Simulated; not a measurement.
# Cs3F6Tb, PBE: a self-consistent calculation at fixed positions

Program: an electronic-structure code (development build), plane waves with its own PAW datasets. The cell matches entry 1535589 of the Crystallography Open Database, at 0.983 times its volume per atom.

## Input

Lengths are in Å, energies in eV and positions fractional. Keys for the starting density, mixing and convergence are left out.

```yaml
crystal:
  lattice:
    - [0.0, 4.871947, 4.871947]
    - [4.871947, 0.0, 4.871947]
    - [4.871947, 4.871947, 0.0]
  atoms:
    - { symbol: Cs, position: [0.25, 0.25, 0.25] }
    - { symbol: Cs, position: [0.75, 0.75, 0.75] }
    - { symbol: Cs, position: [0.5, 0.5, 0.5] }
    - { symbol: F, position: [0.8, 0.2, 0.2] }
    - { symbol: F, position: [0.2, 0.8, 0.2] }
    - { symbol: F, position: [0.2, 0.8, 0.8] }
    - { symbol: F, position: [0.8, 0.2, 0.8] }
    - { symbol: F, position: [0.2, 0.2, 0.8] }
    - { symbol: F, position: [0.8, 0.8, 0.2] }
    - { symbol: Tb, position: [0.0, 0.0, 0.0] }
kpoints:
  mp_grid: { grid: [3, 3, 3], shift: [0.0, 0.0, 0.0] }
magnetization:
  spin_polarized: false
scf:
  occupations: { method: fermi_dirac }
  lower_state_search: "off"
hamiltonian:
  pseudopotentials: { kind: paw }
  xc: pbe
basis:
  ecutwfc: 420
```

## Result

- Free energy: -31812.1986 eV per cell, -3181.2199 eV per atom (its zero depends on the PAW datasets)
- Energy extrapolated to zero smearing: -31811.8246 eV per cell
- Valence electrons: 88
- k-points at the start of the run: 4
- Spin: not polarised

Electrons near each atom are the smooth valence density's integral over a sphere (radii in Å: Cs 1.40, F 0.96, Tb 1.40). The spheres may overlap, only waves up to 11 Å⁻¹ are summed, and the values aren't ionic charges.

| Atom | Electrons |
|---|---|
| Cs 1 | 6.68 |
| Cs 2 | 6.68 |
| Cs 3 | 6.72 |
| F 4 | 6.78 |
| F 5 | 6.78 |
| F 6 | 6.78 |
| F 7 | 6.78 |
| F 8 | 6.78 |
| F 9 | 6.78 |
| Tb 10 | 18.34 |

Long-wave Fourier components of the smooth valence density, as its integral over the cell times exp(-iG·r), in electrons:

| h k l | d, Å | Re | Im |
|---|---|---|---|
| 0 0 1 | 5.626 | 22.0 | 0.00 |
| 0 1 0 | 5.626 | 22.0 | 0.00 |
| 1 0 0 | 5.626 | 22.0 | 0.00 |
| 1 1 1 | 5.626 | 22.0 | 0.00 |
| 0 1 1 | 4.872 | 25.3 | 0.00 |
| 1 0 1 | 4.872 | 25.3 | 0.00 |
| 1 1 0 | 4.872 | 25.3 | 0.00 |
| 0 1 -1 | 3.445 | 17.0 | 0.00 |
| 1 0 -1 | 3.445 | 17.0 | 0.00 |
| 1 1 2 | 3.445 | 17.0 | 0.00 |
| 1 2 1 | 3.445 | 17.0 | 0.00 |
| 1 -1 0 | 3.445 | 17.0 | 0.00 |
| 2 1 1 | 3.445 | 17.0 | 0.00 |
| 0 1 2 | 2.938 | 6.51 | 0.00 |

This state isn't known to be the ground state.
